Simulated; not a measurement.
# Zn2W2Sb2, a composed functional: a self-consistent calculation at fixed positions

Program: an electronic-structure code (development build), plane waves with its own PAW datasets. The cell is a known structure type with other elements put in, at an estimated volume. It was generated, and needn't be a real material.

## Input

Lengths are in Å, energies in eV and positions fractional. Keys for the starting density, mixing and convergence are left out.

```yaml
crystal:
  lattice:
    - [4.282689, 0.0, 0.0]
    - [0.0, 4.282689, 0.0]
    - [0.0, 0.0, 7.224627]
  atoms:
    - { symbol: Zn, position: [0.75, 0.25, 0.5] }
    - { symbol: Zn, position: [0.25, 0.75, 0.5] }
    - { symbol: W, position: [0.25, 0.25, 0.153] }
    - { symbol: W, position: [0.75, 0.75, 0.847] }
    - { symbol: Sb, position: [0.25, 0.25, 0.721] }
    - { symbol: Sb, position: [0.75, 0.75, 0.279] }
kpoints:
  mp_grid: { grid: [4, 4, 3], shift: [0.0, 0.0, 0.0] }
magnetization:
  spin_polarized: false
scf:
  occupations: { method: gaussian, width: 0.0101 }
  lower_state_search: "off"
hamiltonian:
  pseudopotentials: { kind: paw }
  xc: { exchange: rpw86, correlation: lyp }
basis:
  ecutwfc: 420
```

## Result

- Free energy: -40641.2938 eV per cell, -6773.5490 eV per atom (its zero depends on the PAW datasets)
- Energy extrapolated to zero smearing: -40641.2930 eV per cell
- Valence electrons: 82
- k-points at the start of the run: 12
- Spin: not polarised

Electrons near each atom are the smooth valence density's integral over a sphere (radii in Å: Zn 1.40, W 1.40, Sb 1.40). The spheres may overlap, only waves up to 11 Å⁻¹ are summed, and the values aren't ionic charges.

| Atom | Electrons |
|---|---|
| Zn 1 | 11.40 |
| Zn 2 | 11.40 |
| W 3 | 11.96 |
| W 4 | 11.96 |
| Sb 5 | 13.23 |
| Sb 6 | 13.23 |

Long-wave Fourier components of the smooth valence density, as its integral over the cell times exp(-iG·r), in electrons:

| h k l | d, Å | Re | Im |
|---|---|---|---|
| 0 0 1 | 7.225 | -12.9 | 0.00 |
| 0 1 1 | 3.684 | 5.69 | 0.00 |
| 0 1 -1 | 3.684 | -5.69 | 0.00 |
| 1 0 1 | 3.684 | 5.69 | 0.00 |
| 1 0 -1 | 3.684 | -5.69 | 0.00 |
| 0 0 2 | 3.612 | -6.49 | 0.00 |
| 1 1 0 | 3.028 | -15.6 | 0.00 |
| 1 -1 0 | 3.028 | 15.6 | 0.00 |
| 1 1 1 | 2.793 | -20.8 | 0.00 |
| 1 1 -1 | 2.793 | -20.8 | 0.00 |
| 1 -1 1 | 2.793 | 20.8 | 0.00 |
| 1 -1 -1 | 2.793 | 20.8 | 0.00 |
| 0 1 2 | 2.761 | -18.2 | 0.00 |
| 0 1 -2 | 2.761 | 18.2 | 0.00 |

This state isn't known to be the ground state.
